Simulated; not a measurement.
# Mn2O12Mo2Ba4, PBE +U: a self-consistent calculation at fixed positions

Program: an electronic-structure code (development build), plane waves with its own PAW datasets. The cell matches entry 1533568 of the Crystallography Open Database, at 1.031 times its volume per atom.

## Input

Lengths are in Å, energies in eV and positions fractional. Keys for the starting density, mixing and convergence are left out.

```yaml
crystal:
  lattice:
    - [4.12536687, 4.12536687, 8.25073375]
    - [8.25073375, 4.12536687, 4.12536687]
    - [4.12536687, 8.25073375, 4.12536687]
  atoms:
    - { symbol: Mn, position: [0.0, 0.0, 0.0], spin: 4.5 }
    - { symbol: Mn, position: [0.5, 0.5, 0.5], spin: -4.5 }
    - { symbol: O, position: [0.36785, 0.89645, 0.36785] }
    - { symbol: O, position: [0.86785, 0.39645, 0.86785] }
    - { symbol: O, position: [0.36785, 0.36785, 0.89645] }
    - { symbol: O, position: [0.86785, 0.86785, 0.39645] }
    - { symbol: O, position: [0.13215, 0.60355, 0.13215] }
    - { symbol: O, position: [0.63215, 0.10355, 0.63215] }
    - { symbol: O, position: [0.13215, 0.13215, 0.60355] }
    - { symbol: O, position: [0.63215, 0.63215, 0.10355] }
    - { symbol: O, position: [0.39645, 0.86785, 0.86785] }
    - { symbol: O, position: [0.89645, 0.36785, 0.36785] }
    - { symbol: O, position: [0.10355, 0.63215, 0.63215] }
    - { symbol: O, position: [0.60355, 0.13215, 0.13215] }
    - { symbol: Mo, position: [0.25, 0.25, 0.25], spin: 2.0 }
    - { symbol: Mo, position: [0.75, 0.75, 0.75], spin: -2.0 }
    - { symbol: Ba, position: [0.125, 0.125, 0.125] }
    - { symbol: Ba, position: [0.625, 0.625, 0.625] }
    - { symbol: Ba, position: [0.375, 0.375, 0.375] }
    - { symbol: Ba, position: [0.875, 0.875, 0.875] }
kpoints:
  mp_grid: { grid: [4, 4, 4], shift: [0.5, 0.5, 0.5] }
magnetization:
  spin_polarized: true
scf:
  occupations: { method: gaussian, width: 0.0309 }
hamiltonian:
  pseudopotentials: { kind: paw }
  xc: pbe
  hubbard:
    projectors: all-electron-ortho-atomic
    sites: [{ species: Mn, l: d, u: 2.28, j: 0.65 }]
basis:
  ecutwfc: 420
```

## Result

- Free energy: -48333.8636 eV per cell, -2416.6932 eV per atom (its zero depends on the PAW datasets)
- Energy extrapolated to zero smearing: -48333.8636 eV per cell
- Valence electrons: 170
- k-points at the start of the run: 10
- Spin: collinear
- Total spin moment of the cell: about 0.0 μB

Electrons near each atom are the smooth valence density's integral over a sphere (radii in Å: Mn 1.40, O 0.95, Mo 1.40, Ba 1.40). The spheres may overlap, only waves up to 11 Å⁻¹ are summed, and the values aren't ionic charges. The spin moments are the program's own, from other spheres that don't overlap.

| Atom | Electrons | Spin moment, μB |
|---|---|---|
| Mn 1 | 14.16 | 4.12 |
| Mn 2 | 14.16 | -4.12 |
| O 3 | 5.69 | -0.02 |
| O 4 | 5.69 | 0.02 |
| O 5 | 5.69 | -0.02 |
| O 6 | 5.69 | 0.02 |
| O 7 | 5.69 | 0.02 |
| O 8 | 5.69 | -0.02 |
| O 9 | 5.69 | 0.02 |
| O 10 | 5.69 | -0.02 |
| O 11 | 5.69 | 0.02 |
| O 12 | 5.69 | -0.02 |
| O 13 | 5.69 | -0.02 |
| O 14 | 5.69 | 0.02 |
| Mo 15 | 13.55 | 0.00 |
| Mo 16 | 13.55 | 0.00 |
| Ba 17 | 7.37 | 0.00 |
| Ba 18 | 7.37 | 0.00 |
| Ba 19 | 7.37 | 0.00 |
| Ba 20 | 7.37 | 0.00 |

Long-wave Fourier components of the smooth valence density, as its integral over the cell times exp(-iG·r), in electrons:

| h k l | d, Å | Re | Im |
|---|---|---|---|
| 0 1 1 | 4.764 | -1.70 | 0.00 |
| 1 0 1 | 4.764 | -1.70 | 0.00 |
| 1 1 0 | 4.764 | -1.70 | 0.00 |
| 2 2 2 | 4.764 | -1.70 | 0.00 |
| 1 2 1 | 4.125 | 42.9 | 0.00 |
| 1 1 2 | 4.125 | 42.9 | 0.00 |
| 2 1 1 | 4.125 | 42.9 | 0.00 |
| 0 1 -1 | 2.917 | 30.7 | 0.00 |
| 1 -1 0 | 2.917 | 30.7 | 0.00 |
| 1 0 -1 | 2.917 | 30.7 | 0.00 |
| 2 3 3 | 2.917 | 30.7 | 0.00 |
| 3 2 3 | 2.917 | 30.7 | 0.00 |
| 3 3 2 | 2.917 | 30.7 | 0.00 |
| 0 2 0 | 2.488 | 7.65 | 0.00 |

This state isn't known to be the ground state.
